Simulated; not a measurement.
# I4Sr4C2, r2SCAN: a self-consistent calculation at fixed positions

Program: an electronic-structure code (development build), plane waves with its own PAW datasets. The cell is a known structure type with other elements put in, at an estimated volume. It was generated, and needn't be a real material.

## Input

Lengths are in Å, energies in eV and positions fractional. Keys for the starting density, mixing and convergence are left out.

```yaml
crystal:
  lattice:
    - [0.0, 0.0, 6.564749]
    - [7.515273, 0.0, 0.0]
    - [3.757637, 6.567487, -3.282375]
  atoms:
    - { symbol: I, position: [0.84922, 0.29914, 0.69844] }
    - { symbol: I, position: [0.15078, 0.70086, 0.30156] }
    - { symbol: I, position: [0.65078, 0.99758, 0.30156] }
    - { symbol: I, position: [0.34922, 0.00242, 0.69844] }
    - { symbol: Sr, position: [0.59013, 0.58214, 0.18026] }
    - { symbol: Sr, position: [0.40987, 0.41786, 0.81974] }
    - { symbol: Sr, position: [0.90987, 0.7624, 0.81974] }
    - { symbol: Sr, position: [0.09013, 0.2376, 0.18026] }
    - { symbol: C, position: [0.25, 0.5, 0.0] }
    - { symbol: C, position: [0.75, 0.5, 0.0] }
kpoints:
  mp_grid: { grid: [3, 3, 3], shift: [0.0, 0.0, 0.5] }
magnetization:
  spin_polarized: false
scf:
  occupations: { method: fermi_dirac }
  lower_state_search: "off"
hamiltonian:
  pseudopotentials: { kind: paw }
  xc: r2scan
basis:
  ecutwfc: 500
```

## Result

- Free energy: -44839.9464 eV per cell, -4483.9946 eV per atom (its zero depends on the PAW datasets)
- Energy extrapolated to zero smearing: -44839.6949 eV per cell
- Valence electrons: 116
- k-points at the start of the run: 8
- Spin: not polarised

Electrons near each atom are the smooth valence density's integral over a sphere (radii in Å: I 1.40, Sr 1.40, C 1.06). The spheres may overlap, only waves up to 11 Å⁻¹ are summed, and the values aren't ionic charges.

| Atom | Electrons |
|---|---|
| I 1 | 15.13 |
| I 2 | 15.13 |
| I 3 | 15.13 |
| I 4 | 15.13 |
| Sr 5 | 8.15 |
| Sr 6 | 8.15 |
| Sr 7 | 8.15 |
| Sr 8 | 8.15 |
| C 9 | 3.54 |
| C 10 | 3.54 |

Long-wave Fourier components of the smooth valence density, as its integral over the cell times exp(-iG·r), in electrons:

| h k l | d, Å | Re | Im |
|---|---|---|---|
| 0 0 1 | 6.567 | 2.10 | 0.00 |
| 0 1 0 | 6.523 | 0.58 | 0.00 |
| 0 1 1 | 6.523 | 0.58 | 0.00 |
| 1 1 1 | 3.950 | 18.4 | 0.00 |
| 1 1 -1 | 3.950 | -18.4 | 0.00 |
| 1 -1 0 | 3.950 | -18.4 | 0.00 |
| 1 -1 -2 | 3.950 | 18.4 | 0.00 |
| 0 1 2 | 3.783 | -32.4 | 0.00 |
| 0 1 -1 | 3.783 | -32.4 | 0.00 |
| 0 2 1 | 3.758 | -20.9 | 0.00 |
| 0 0 2 | 3.284 | -42.6 | 0.00 |
| 2 0 -1 | 3.282 | 58.6 | 0.00 |
| 0 2 0 | 3.261 | 4.69 | 0.00 |
| 0 2 2 | 3.261 | 4.69 | 0.00 |

This state isn't known to be the ground state.
